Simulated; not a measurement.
# Ag3Na, a composed functional: a self-consistent calculation at fixed positions

Program: an electronic-structure code (development build), plane waves with its own PAW datasets. The cell is a known structure type with other elements put in, then strained and with its atoms displaced. It was generated, and needn't be a real material.

## Input

Lengths are in Å, energies in eV and positions fractional. Keys for the starting density, mixing and convergence are left out.

```yaml
crystal:
  lattice:
    - [1.878632, 3.288421, 0.009508]
    - [-1.830918, 3.260873, 0.051846]
    - [-0.087446, -2.12324, 6.41094]
  atoms:
    - { symbol: Ag, position: [0.006573, 0.993044, 0.996702] }
    - { symbol: Ag, position: [0.286502, 0.242936, 0.785922] }
    - { symbol: Ag, position: [0.780605, 0.741483, 0.264835] }
    - { symbol: Na, position: [0.460447, 0.531096, 0.503259] }
kpoints:
  mp_grid: { grid: [6, 6, 3], shift: [0.0, 0.5, 0.0] }
magnetization:
  spin_polarized: false
scf:
  occupations: { method: cold, width: 0.012 }
  lower_state_search: "off"
hamiltonian:
  pseudopotentials: { kind: paw }
  xc: { exchange: r2scan, correlation: pbesol }
basis:
  ecutwfc: 500
```

## Result

- Free energy: -24326.1183 eV per cell, -6081.5296 eV per atom (its zero depends on the PAW datasets)
- Energy extrapolated to zero smearing: -24326.1183 eV per cell
- Valence electrons: 66
- k-points at the start of the run: 54
- Spin: not polarised

Electrons near each atom are the smooth valence density's integral over a sphere (radii in Å: Ag 1.40, Na 1.40). The spheres may overlap, only waves up to 11 Å⁻¹ are summed, and the values aren't ionic charges.

| Atom | Electrons |
|---|---|
| Ag 1 | 18.22 |
| Ag 2 | 18.19 |
| Ag 3 | 18.07 |
| Na 4 | 8.54 |

Long-wave Fourier components of the smooth valence density, as its integral over the cell times exp(-iG·r), in electrons:

| h k l | d, Å | Re | Im |
|---|---|---|---|
| 0 0 1 | 6.429 | 11.3 | 0.16 |
| 1 1 -1 | 3.218 | 5.33 | -0.75 |
| 0 0 2 | 3.215 | -4.94 | 8.54 |
| 1 0 0 | 3.197 | 6.14 | -2.11 |
| 0 1 0 | 3.178 | 6.36 | 1.89 |
| 1 1 0 | 3.118 | -5.92 | 4.59 |
| 1 0 -1 | 3.088 | -6.41 | 2.31 |
| 0 1 -1 | 3.017 | -5.55 | -6.13 |
| 0 1 1 | 2.706 | 40.9 | -3.17 |
| 1 1 -2 | 2.685 | 40.6 | 3.74 |
| 1 0 1 | 2.681 | 39.1 | -7.16 |
| 1 1 1 | 2.520 | 2.94 | 0.68 |
| 1 0 -2 | 2.498 | 2.49 | -2.92 |
| 0 1 -2 | 2.431 | 2.09 | -0.03 |

This state isn't known to be the ground state.
